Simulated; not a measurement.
# Y2Ga2Ge6CuCe2, a composed functional: a self-consistent calculation at fixed positions

Program: an electronic-structure code (development build), plane waves with its own PAW datasets. The cell is a stack of two films. It was generated, and needn't be a real material.

## Input

Lengths are in Å, energies in eV and positions fractional. Keys for the starting density, mixing and convergence are left out.

```yaml
crystal:
  lattice:
    - [4.242344, 0.016858, -0.029857]
    - [0.017621, 4.178986, -0.030247]
    - [-0.124353, -0.120522, 17.440628]
  atoms:
    - { symbol: "Y", position: [0.022983, 0.796988, 0.064209] }
    - { symbol: "Y", position: [0.502588, 0.805455, 0.258708] }
    - { symbol: Ga, position: [0.070025, 0.299346, 0.217649] }
    - { symbol: Ga, position: [0.532284, 0.304856, 0.113766] }
    - { symbol: Ge, position: [0.412652, 0.242119, 0.383083] }
    - { symbol: Ge, position: [0.462205, 0.273208, 0.927404] }
    - { symbol: Cu, position: [0.465279, 0.207196, 0.517495] }
    - { symbol: Ge, position: [0.993201, 0.284059, 0.557333] }
    - { symbol: Ge, position: [0.432917, 0.728734, 0.722738] }
    - { symbol: Ce, position: [0.976714, 0.736058, 0.859902] }
    - { symbol: Ge, position: [0.98358, 0.283323, 0.711498] }
    - { symbol: Ce, position: [0.951353, 0.777869, 0.438782] }
    - { symbol: Ge, position: [0.37795, 0.78542, 0.570388] }
kpoints:
  mp_grid: { grid: [4, 4, 1], shift: [0.5, 0.5, 0.5] }
magnetization:
  spin_polarized: false
scf:
  occupations: { method: gaussian, width: 0.0152 }
  lower_state_search: "off"
hamiltonian:
  pseudopotentials: { kind: paw }
  xc: { exchange: { slater: 0.83, rpw86: 0.17 }, correlation: pbesol }
basis:
  ecutwfc: 420
```

## Result

- Free energy: -59492.8751 eV per cell, -4576.3750 eV per atom (its zero depends on the PAW datasets)
- Energy extrapolated to zero smearing: -59492.8751 eV per cell
- Valence electrons: 175
- k-points at the start of the run: 8
- Spin: not polarised

Electrons near each atom are the smooth valence density's integral over a sphere (radii in Å: Y 1.40, Ga 1.40, Ge 1.40, Cu 1.40, Ce 1.40). The spheres may overlap, only waves up to 11 Å⁻¹ are summed, and the values aren't ionic charges.

| Atom | Electrons |
|---|---|
| Y 1 | 8.73 |
| Y 2 | 8.83 |
| Ga 3 | 12.00 |
| Ga 4 | 11.98 |
| Ge 5 | 13.03 |
| Ge 6 | 12.72 |
| Cu 7 | 19.45 |
| Ge 8 | 13.28 |
| Ge 9 | 12.74 |
| Ce 10 | 9.27 |
| Ge 11 | 12.71 |
| Ce 12 | 9.37 |
| Ge 13 | 13.34 |

Long-wave Fourier components of the smooth valence density, as its integral over the cell times exp(-iG·r), in electrons:

| h k l | d, Å | Re | Im |
|---|---|---|---|
| 0 0 1 | 17.438 | -29.5 | 5.41 |
| 0 0 2 | 8.719 | 14.5 | -15.4 |
| 0 0 3 | 5.813 | -21.3 | 7.02 |
| 0 0 4 | 4.359 | 12.7 | 1.12 |
| 1 0 0 | 4.242 | -19.9 | -23.2 |
| 0 1 0 | 4.179 | -2.15 | -31.0 |
| 1 0 -1 | 4.135 | 7.23 | 5.37 |
| 1 0 1 | 4.109 | 8.88 | 16.7 |
| 0 1 -1 | 4.077 | 3.33 | 12.2 |
| 0 1 1 | 4.051 | -20.3 | 6.61 |
| 1 0 -2 | 3.836 | -13.2 | 3.96 |
| 1 0 2 | 3.793 | -17.3 | -7.99 |
| 0 1 -2 | 3.789 | 12.7 | -18.9 |
| 0 1 2 | 3.748 | 4.81 | -12.3 |

This state isn't known to be the ground state.
